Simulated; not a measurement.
# Ni2Cd4, PBE: a self-consistent calculation at fixed positions

Program: an electronic-structure code (development build), plane waves with its own PAW datasets. The cell is a known structure type with other elements put in, then strained and with its atoms displaced. It was generated, and needn't be a real material.

## Input

Lengths are in Å, energies in eV and positions fractional. Keys for the starting density, mixing and convergence are left out.

```yaml
crystal:
  lattice:
    - [0.054005, 3.854417, -0.038732]
    - [6.061621, -1.841635, 0.139991]
    - [0.897149, 0.065908, -4.997198]
  atoms:
    - { symbol: Ni, position: [0.238445, 0.465612, 0.669649] }
    - { symbol: Ni, position: [0.77603, 0.540303, 0.375479] }
    - { symbol: Cd, position: [0.429968, 0.804516, 0.249794] }
    - { symbol: Cd, position: [0.513056, 0.16892, 0.702352] }
    - { symbol: Cd, position: [0.21506, 0.314993, 0.20056] }
    - { symbol: Cd, position: [0.830736, 0.655555, 0.812123] }
kpoints:
  mp_grid: { grid: [5, 3, 4], shift: [0.5, 0.5, 0.0] }
magnetization:
  spin_polarized: false
scf:
  occupations: { method: fermi_dirac }
  lower_state_search: "off"
hamiltonian:
  pseudopotentials: { kind: paw }
  xc: pbe
basis:
  ecutwfc: 420
```

## Result

- Free energy: -44695.6293 eV per cell, -7449.2715 eV per atom (its zero depends on the PAW datasets)
- Energy extrapolated to zero smearing: -44695.5710 eV per cell
- Valence electrons: 116
- k-points at the start of the run: 31
- Spin: not polarised

Electrons near each atom are the smooth valence density's integral over a sphere (radii in Å: Ni 1.38, Cd 1.40). The spheres may overlap, only waves up to 11 Å⁻¹ are summed, and the values aren't ionic charges.

| Atom | Electrons |
|---|---|
| Ni 1 | 17.93 |
| Ni 2 | 17.91 |
| Cd 3 | 18.78 |
| Cd 4 | 18.79 |
| Cd 5 | 18.80 |
| Cd 6 | 18.93 |

Long-wave Fourier components of the smooth valence density, as its integral over the cell times exp(-iG·r), in electrons:

| h k l | d, Å | Re | Im |
|---|---|---|---|
| 0 1 0 | 6.013 | -34.8 | 0.26 |
| 0 0 1 | 5.013 | -12.6 | 1.53 |
| 0 1 1 | 4.187 | 18.2 | 0.73 |
| 1 0 0 | 3.695 | -14.7 | -6.93 |
| 1 -1 0 | 3.643 | 3.49 | -6.50 |
| 0 1 -1 | 3.584 | 2.55 | 5.97 |
| 1 0 1 | 3.077 | -3.59 | -0.93 |
| 0 2 0 | 3.006 | -7.45 | -6.51 |
| 1 -1 -1 | 2.986 | -11.3 | 5.83 |
| 1 -1 1 | 2.910 | 22.8 | 2.67 |
| 1 0 -1 | 2.882 | 13.4 | -4.64 |
| 1 1 0 | 2.812 | -38.5 | 0.81 |
| 0 2 1 | 2.777 | 12.5 | 13.1 |
| 1 -2 0 | 2.745 | -21.1 | 8.19 |

This state isn't known to be the ground state.
